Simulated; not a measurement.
# I4Tl2Ag2, PBE: a self-consistent calculation at fixed positions

Program: an electronic-structure code (development build), plane waves with its own PAW datasets. The cell matches entry 1509391 of the Crystallography Open Database, at 1.037 times its volume per atom.

## Input

Lengths are in Å, energies in eV and positions fractional. Keys for the starting density, mixing and convergence are left out.

```yaml
crystal:
  lattice:
    - [-4.220593, 4.220593, 3.876468]
    - [4.220593, -4.220593, 3.876468]
    - [4.220593, 4.220593, -3.876468]
  atoms:
    - { symbol: I, position: [0.682, 0.182, 0.864] }
    - { symbol: I, position: [0.182, 0.318, 0.5] }
    - { symbol: I, position: [0.318, 0.818, 0.136] }
    - { symbol: I, position: [0.818, 0.682, 0.5] }
    - { symbol: Tl, position: [0.25, 0.25, 0.0] }
    - { symbol: Tl, position: [0.75, 0.75, 0.0] }
    - { symbol: Ag, position: [0.25, 0.75, 0.5] }
    - { symbol: Ag, position: [0.75, 0.25, 0.5] }
kpoints:
  mp_grid: { grid: [3, 3, 3], shift: [0.0, 0.0, 0.0] }
magnetization:
  spin_polarized: false
scf:
  occupations: { method: fermi_dirac }
  lower_state_search: "off"
hamiltonian:
  pseudopotentials: { kind: paw }
  xc: pbe
basis:
  ecutwfc: 420
```

## Result

- Free energy: -68124.5946 eV per cell, -8515.5743 eV per atom (its zero depends on the PAW datasets)
- Energy extrapolated to zero smearing: -68124.5945 eV per cell
- Valence electrons: 132
- k-points at the start of the run: 6
- Spin: not polarised

Electrons near each atom are the smooth valence density's integral over a sphere (radii in Å: I 1.40, Tl 1.40, Ag 1.40). The spheres may overlap, only waves up to 11 Å⁻¹ are summed, and the values aren't ionic charges.

| Atom | Electrons |
|---|---|
| I 1 | 15.08 |
| I 2 | 15.08 |
| I 3 | 15.08 |
| I 4 | 15.08 |
| Tl 5 | 11.11 |
| Tl 6 | 11.11 |
| Ag 7 | 17.92 |
| Ag 8 | 17.92 |

Long-wave Fourier components of the smooth valence density, as its integral over the cell times exp(-iG·r), in electrons:

| h k l | d, Å | Re | Im |
|---|---|---|---|
| 0 0 1 | 5.969 | -22.5 | 0.00 |
| 1 -1 0 | 5.969 | -22.5 | 0.00 |
| 1 -1 1 | 4.221 | 15.1 | 0.00 |
| 1 -1 -1 | 4.221 | 15.1 | 0.00 |
| 1 1 -1 | 3.877 | 2.29 | 0.00 |
| 0 1 1 | 3.394 | 30.6 | 0.00 |
| 0 1 -2 | 3.394 | -30.6 | 0.00 |
| 1 0 1 | 3.394 | -30.6 | 0.00 |
| 1 0 -2 | 3.394 | 30.6 | 0.00 |
| 1 -2 0 | 3.394 | -30.6 | 0.00 |
| 1 -2 1 | 3.394 | 30.6 | 0.00 |
| 2 -1 0 | 3.394 | 30.6 | 0.00 |
| 2 -1 -1 | 3.394 | -30.6 | 0.00 |
| 0 2 -1 | 3.251 | 4.32 | 0.00 |

This state isn't known to be the ground state.
